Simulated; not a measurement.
# Cs2PbCl6, a composed functional: a self-consistent calculation at fixed positions

Program: an electronic-structure code (development build), plane waves with its own PAW datasets. The cell is strained, with displaced atoms. It was generated, and needn't be a real material.

## Input

Lengths are in Å, energies in eV and positions fractional. Keys for the starting density, mixing and convergence are left out.

```yaml
crystal:
  lattice:
    - [0.075218, 5.379409, 5.251399]
    - [5.222791, 0.118013, 5.208604]
    - [5.260274, 5.374097, 0.080529]
  atoms:
    - { symbol: Cs, position: [0.245062, 0.255251, 0.252073] }
    - { symbol: Cs, position: [0.725115, 0.756012, 0.757493] }
    - { symbol: Pb, position: [0.000433, 0.981765, 0.011795] }
    - { symbol: Cl, position: [0.759687, 0.236898, 0.268378] }
    - { symbol: Cl, position: [0.248387, 0.733867, 0.245225] }
    - { symbol: Cl, position: [0.242416, 0.772854, 0.770677] }
    - { symbol: Cl, position: [0.770067, 0.241079, 0.74323] }
    - { symbol: Cl, position: [0.256092, 0.222813, 0.750171] }
    - { symbol: Cl, position: [0.739974, 0.734335, 0.275516] }
kpoints:
  mp_grid: { grid: [3, 3, 3], shift: [0.5, 0.5, 0.5] }
magnetization:
  spin_polarized: false
scf:
  occupations: { method: gaussian, width: 0.0182 }
  lower_state_search: "off"
hamiltonian:
  pseudopotentials: { kind: paw }
  xc: { exchange: { slater: 0.75, b88: 0.25 }, correlation: lyp }
basis:
  ecutwfc: 420
```

## Result

- Free energy: -28862.0467 eV per cell, -3206.8941 eV per atom (its zero depends on the PAW datasets)
- Energy extrapolated to zero smearing: -28862.0467 eV per cell
- Valence electrons: 74
- k-points at the start of the run: 14
- Spin: not polarised

Electrons near each atom are the smooth valence density's integral over a sphere (radii in Å: Cs 1.40, Pb 1.40, Cl 1.28). The spheres may overlap, only waves up to 11 Å⁻¹ are summed, and the values aren't ionic charges.

| Atom | Electrons |
|---|---|
| Cs 1 | 6.65 |
| Cs 2 | 6.65 |
| Pb 3 | 12.00 |
| Cl 4 | 6.08 |
| Cl 5 | 6.13 |
| Cl 6 | 6.20 |
| Cl 7 | 6.10 |
| Cl 8 | 6.13 |
| Cl 9 | 6.09 |

Long-wave Fourier components of the smooth valence density, as the integral over the cell of the density times exp(-iG·r), in electrons:

| h k l | d, Å | Re | Im |
|---|---|---|---|
| 1 1 1 | 6.151 | 14.7 | 0.38 |
| 1 0 0 | 6.035 | 11.5 | -0.15 |
| 0 0 1 | 6.026 | 10.7 | -0.79 |
| 0 1 0 | 5.971 | 12.9 | 1.24 |
| 1 0 1 | 5.316 | 9.94 | -3.60 |
| 0 1 1 | 5.203 | 10.2 | 4.80 |
| 1 1 0 | 5.189 | 10.0 | -1.31 |
| 1 1 2 | 3.759 | 8.80 | 1.21 |
| 2 1 1 | 3.757 | 8.32 | -0.83 |
| 1 2 1 | 3.687 | 8.60 | 2.36 |
| 1 -1 0 | 3.679 | 8.24 | -0.02 |
| 0 1 -1 | 3.670 | 8.14 | 0.15 |
| 1 0 -1 | 3.661 | 8.19 | -1.01 |
| 2 1 2 | 3.234 | 7.03 | -0.48 |

This state isn't known to be the ground state.
